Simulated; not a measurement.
# PrO6C3H3, PBE: a self-consistent calculation at fixed positions

Program: an electronic-structure code (development build), plane waves with its own PAW datasets. The cell is strained, with displaced atoms. It was generated, and needn't be a real material.

## Input

Lengths are in Å, energies in eV and positions fractional. Keys for the starting density, mixing and convergence are left out.

```yaml
crystal:
  lattice:
    - [5.452251, 3.085432, 1.482424]
    - [-5.412048, 3.072713, 1.353968]
    - [0.009087, -6.090174, 1.264814]
  atoms:
    - { symbol: Pr, position: [0.486743, 0.500461, 0.489655] }
    - { symbol: O, position: [0.379814, 0.380635, 0.770888] }
    - { symbol: O, position: [0.794881, 0.351945, 0.339227] }
    - { symbol: O, position: [0.378509, 0.779868, 0.384232] }
    - { symbol: O, position: [0.054378, 0.053637, 0.789791] }
    - { symbol: O, position: [0.803048, 0.069568, 0.038715] }
    - { symbol: O, position: [0.082645, 0.824173, 0.064129] }
    - { symbol: C, position: [0.077501, 0.073737, 0.633197] }
    - { symbol: C, position: [0.63596, 0.095099, 0.089649] }
    - { symbol: C, position: [0.104306, 0.631721, 0.118377] }
    - { symbol: H, position: [0.856788, 0.872686, 0.345542] }
    - { symbol: H, position: [0.369994, 0.874239, 0.864075] }
    - { symbol: H, position: [0.866583, 0.345805, 0.853118] }
kpoints:
  mp_grid: { grid: [5, 5, 5], shift: [0.5, 0.5, 0.0] }
magnetization:
  spin_polarized: false
scf:
  occupations: { method: fermi_dirac }
  lower_state_search: "off"
hamiltonian:
  pseudopotentials: { kind: paw }
  xc: pbe
basis:
  ecutwfc: 420
```

## Result

- Free energy: -11137.8665 eV per cell, -856.7590 eV per atom (its zero depends on the PAW datasets)
- Energy extrapolated to zero smearing: -11137.6057 eV per cell
- Valence electrons: 64
- k-points at the start of the run: 63
- Spin: not polarised

Electrons near each atom are the smooth valence density's integral over a sphere (radii in Å: Pr 1.40, O 0.95, C 1.06, H 0.66). The spheres may overlap, only waves up to 11 Å⁻¹ are summed, and the values aren't ionic charges.

| Atom | Electrons |
|---|---|
| Pr 1 | 10.29 |
| O 2 | 5.71 |
| O 3 | 6.31 |
| O 4 | 6.02 |
| O 5 | 6.26 |
| O 6 | 5.97 |
| O 7 | 5.72 |
| C 8 | 5.78 |
| C 9 | 6.54 |
| C 10 | 5.14 |
| H 11 | 0.90 |
| H 12 | 0.98 |
| H 13 | 0.85 |

Long-wave Fourier components of the smooth valence density, as its integral over the cell times exp(-iG·r), in electrons:

| h k l | d, Å | Re | Im |
|---|---|---|---|
| 1 -1 0 | 5.431 | 6.17 | 2.43 |
| 1 0 -1 | 5.330 | 7.11 | 2.01 |
| 0 1 -1 | 5.321 | 7.86 | -2.74 |
| 1 0 0 | 3.807 | 0.60 | -2.30 |
| 0 1 0 | 3.748 | 1.83 | -2.05 |
| 0 0 1 | 3.696 | 0.73 | -2.01 |
| 2 -1 -1 | 3.117 | -6.65 | -2.53 |
| 1 -2 1 | 3.112 | -9.74 | 2.00 |
| 1 1 -1 | 3.107 | -2.65 | 14.5 |
| 1 -1 1 | 3.086 | -6.11 | 16.1 |
| 1 1 -2 | 3.055 | -6.88 | 2.98 |
| 1 -1 -1 | 3.026 | -5.54 | -18.1 |
| 2 -1 0 | 2.725 | -4.54 | -12.3 |
| 2 0 -1 | 2.719 | -4.79 | -14.0 |

This state isn't known to be the ground state.
